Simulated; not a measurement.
# Be2K2F7Pb, r2SCAN: a self-consistent calculation at fixed positions

Program: an electronic-structure code (development build), plane waves with its own PAW datasets. The cell is a crystal's, with a point defect. It was generated, and needn't be a real material.

## Input

Lengths are in Å, energies in eV and positions fractional. Keys for the starting density, mixing and convergence are left out.

```yaml
crystal:
  lattice:
    - [5.382951, 0.000282, 0.000149]
    - [-2.691231, 4.663999, -3.7e-05]
    - [-2.691208, 1.554623, 6.744754]
  atoms:
    - { symbol: Be, position: [0.399603, 0.589657, 0.222929] }
    - { symbol: Be, position: [0.601335, 0.39197, 0.786975] }
    - { symbol: K, position: [0.208426, 0.798093, 0.622852] }
    - { symbol: K, position: [0.793705, 0.206795, 0.383752] }
    - { symbol: F, position: [0.316928, 0.655852, 0.987532] }
    - { symbol: F, position: [0.646027, 0.329843, 0.9967] }
    - { symbol: Pb, position: [0.985902, 0.986518, 0.0093] }
    - { symbol: F, position: [0.258166, 0.711757, 0.284499] }
    - { symbol: F, position: [0.279199, 0.267797, 0.290833] }
    - { symbol: F, position: [0.725568, 0.260093, 0.70863] }
    - { symbol: F, position: [0.258818, 0.283218, 0.688607] }
    - { symbol: F, position: [0.723205, 0.74385, 0.700957] }
kpoints:
  mp_grid: { grid: [4, 4, 3], shift: [0.0, 0.0, 0.0] }
magnetization:
  spin_polarized: false
scf:
  occupations: { method: cold, width: 0.0175 }
  lower_state_search: "off"
hamiltonian:
  pseudopotentials: { kind: paw }
  xc: r2scan
basis:
  ecutwfc: 500
```

## Result

- Free energy: -20874.9106 eV per cell, -1739.5759 eV per atom (its zero depends on the PAW datasets)
- Energy extrapolated to zero smearing: -20874.9105 eV per cell
- Valence electrons: 85
- k-points at the start of the run: 26
- Spin: not polarised

Electrons near each atom are the smooth valence density's integral over a sphere (radii in Å: Be 1.31, K 1.40, F 0.96, Pb 1.40). The spheres may overlap, only waves up to 11 Å⁻¹ are summed, and the values aren't ionic charges.

| Atom | Electrons |
|---|---|
| Be 1 | 5.34 |
| Be 2 | 6.25 |
| K 3 | 7.87 |
| K 4 | 7.87 |
| F 5 | 6.77 |
| F 6 | 6.82 |
| Pb 7 | 11.73 |
| F 8 | 6.81 |
| F 9 | 6.81 |
| F 10 | 6.80 |
| F 11 | 6.78 |
| F 12 | 6.78 |

Long-wave Fourier components of the smooth valence density, as its integral over the cell times exp(-iG·r), in electrons:

| h k l | d, Å | Re | Im |
|---|---|---|---|
| 0 0 1 | 6.745 | 5.17 | 6.37 |
| 0 1 0 | 4.545 | 1.43 | -5.96 |
| 1 0 0 | 4.544 | 1.61 | -6.30 |
| 1 -1 -1 | 4.543 | 2.22 | -5.58 |
| 0 1 1 | 4.236 | -0.53 | 2.64 |
| 1 0 -1 | 4.234 | 11.8 | 3.52 |
| 1 -1 0 | 4.234 | 0.13 | 1.28 |
| 0 1 -1 | 3.429 | 2.32 | 3.08 |
| 1 0 1 | 3.429 | -8.89 | 0.11 |
| 1 -1 -2 | 3.428 | 3.87 | 4.19 |
| 0 0 2 | 3.372 | -4.95 | -4.94 |
| 0 1 2 | 3.057 | 12.5 | 2.59 |
| 1 -1 1 | 3.056 | 11.4 | 3.18 |
| 1 0 -2 | 3.056 | 7.82 | 5.76 |

This state isn't known to be the ground state.
